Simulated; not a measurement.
# YSe, a composed functional: a self-consistent calculation at fixed positions

Program: an electronic-structure code (development build), plane waves with its own PAW datasets. The cell is a known structure type with other elements put in, at an estimated volume. It was generated, and needn't be a real material.

## Input

Lengths are in Å, energies in eV and positions fractional. Keys for the starting density, mixing and convergence are left out.

```yaml
crystal:
  lattice:
    - [0.0, 3.070243, 3.070243]
    - [3.070243, 0.0, 3.070243]
    - [3.070243, 3.070243, 0.0]
  atoms:
    - { symbol: "Y", position: [0.5, 0.5, 0.5] }
    - { symbol: Se, position: [0.0, 0.0, 0.0] }
kpoints:
  mp_grid: { grid: [3, 3, 3], shift: [0, 0, 0] }
magnetization:
  spin_polarized: false
scf:
  occupations: { method: cold, width: 0.087 }
hamiltonian:
  pseudopotentials: { kind: paw }
  xc:
    exchange: hjs_pbesol
    correlation: pbesol
    exx: { coeff: 0.325, omega: 0.159 }
basis:
  ecutwfc: 420
```

## Result

The hybrid ran on the mesh above. Its free energy and density were then corrected to a 5×5×5 mesh, by adding the change that a PBEsol run showed between the two meshes.

- Free energy: -9263.7477 eV per cell, -4631.8739 eV per atom (its zero depends on the PAW datasets)
- Valence electrons: 27
- k-points at the start of the run: 4
- Spin: not polarised

Electrons near each atom are the smooth valence density's integral over a sphere (radii in Å: Y 1.40, Se 1.40). The spheres may overlap, only waves up to 11 Å⁻¹ are summed, and the values aren't ionic charges.

| Atom | Electrons |
|---|---|
| Y 1 | 8.63 |
| Se 2 | 15.05 |

Long-wave Fourier components of the smooth valence density, as its integral over the cell times exp(-iG·r), in electrons:

| h k l | d, Å | Re | Im |
|---|---|---|---|
| 0 1 0 | 3.545 | 5.91 | 0.00 |
| 1 0 0 | 3.545 | 5.91 | 0.00 |
| 1 1 1 | 3.545 | 5.91 | 0.00 |
| 0 0 1 | 3.545 | 5.91 | 0.00 |
| 0 1 1 | 3.070 | 16.3 | 0.00 |
| 1 0 1 | 3.070 | 16.3 | 0.00 |
| 1 1 0 | 3.070 | 16.3 | 0.00 |
| 0 1 -1 | 2.171 | 11.7 | 0.00 |
| 1 0 -1 | 2.171 | 11.7 | 0.00 |
| 1 1 2 | 2.171 | 11.7 | 0.00 |
| 1 2 1 | 2.171 | 11.7 | 0.00 |
| 1 -1 0 | 2.171 | 11.7 | 0.00 |
| 2 1 1 | 2.171 | 11.7 | 0.00 |
| 0 1 2 | 1.851 | 4.69 | 0.00 |

This state isn't known to be the ground state.
